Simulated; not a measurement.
# Ni2Cr2O8, PBE: a self-consistent calculation at fixed positions

Program: an electronic-structure code (development build), plane waves with its own PAW datasets. The cell is a slab in vacuum. It was generated, and needn't be a real material.

## Input

Lengths are in Å, energies in eV and positions fractional. Keys for the starting density, mixing and convergence are left out.

```yaml
crystal:
  lattice:
    - [8.019104, 0.0, 0.0]
    - [-1.224155, -4.95854, 0.0]
    - [0.0, 0.0, 19.83597999]
  atoms:
    - { symbol: Ni, position: [0.040205, 0.942591, 0.42851425] }
    - { symbol: Ni, position: [0.713462, 0.844754, 0.52525086] }
    - { symbol: Cr, position: [0.433803, 0.206118, 0.51705903] }
    - { symbol: Cr, position: [0.015233, 0.447319, 0.56004785] }
    - { symbol: O, position: [0.362925, 0.992948, 0.57148576] }
    - { symbol: O, position: [0.822479, 0.530371, 0.56483741] }
    - { symbol: O, position: [0.077003, 0.617295, 0.47990528] }
    - { symbol: O, position: [0.61378, 0.125108, 0.48657484] }
    - { symbol: O, position: [0.31594, 0.197955, 0.43844993] }
    - { symbol: O, position: [0.805719, 0.707239, 0.43082033] }
    - { symbol: O, position: [0.989414, 0.075076, 0.53138883] }
    - { symbol: O, position: [0.483143, 0.564752, 0.52955009] }
kpoints:
  mp_grid: { grid: [3, 4, 1], shift: [0.5, 0.5, 0.0] }
magnetization:
  spin_polarized: false
scf:
  occupations: { method: fermi_dirac, width: 0.0226 }
  lower_state_search: "off"
hamiltonian:
  pseudopotentials: { kind: paw }
  xc: pbe
efield:
  axis: 3
  dipole_correction: true
basis:
  ecutwfc: 420
```

## Result

- Free energy: -22961.1810 eV per cell, -1913.4318 eV per atom (its zero depends on the PAW datasets)
- Energy extrapolated to zero smearing: -22961.1630 eV per cell
- Valence electrons: 112
- k-points at the start of the run: 6
- Spin: not polarised

Electrons near each atom are the smooth valence density's integral over a sphere (radii in Å: Ni 1.38, Cr 1.40, O 0.95). The spheres may overlap, only waves up to 11 Å⁻¹ are summed, and the values aren't ionic charges.

| Atom | Electrons |
|---|---|
| Ni 1 | 17.14 |
| Ni 2 | 17.29 |
| Cr 3 | 16.01 |
| Cr 4 | 14.14 |
| O 5 | 5.74 |
| O 6 | 5.55 |
| O 7 | 5.46 |
| O 8 | 5.59 |
| O 9 | 5.47 |
| O 10 | 5.32 |
| O 11 | 5.46 |
| O 12 | 5.54 |

Long-wave Fourier components of the smooth valence density, as the integral over the cell of the density times exp(-iG·r), in electrons:

| h k l | d, Å | Re | Im |
|---|---|---|---|
| 0 0 1 | 19.836 | -106 | 2.75 |
| 0 0 2 | 9.918 | 88.1 | -5.79 |
| 1 0 0 | 7.785 | 12.5 | 7.79 |
| 1 0 1 | 7.247 | -13.5 | -13.0 |
| 1 0 -1 | 7.247 | -6.96 | -2.90 |
| 0 0 3 | 6.612 | -63.1 | 9.30 |
| 1 0 2 | 6.124 | 10.2 | 17.4 |
| 1 0 -2 | 6.124 | -2.21 | -0.63 |
| 1 0 3 | 5.040 | -4.04 | -19.9 |
| 1 0 -3 | 5.040 | 13.3 | 2.21 |
| 0 0 4 | 4.959 | 36.0 | -13.2 |
| 0 1 0 | 4.958 | 15.9 | 4.71 |
| 0 1 1 | 4.811 | -12.1 | -12.2 |
| 0 1 -1 | 4.811 | -17.7 | 4.01 |

This state isn't known to be the ground state. Spin polarisation was switched off, and a magnetic state may lie much lower.
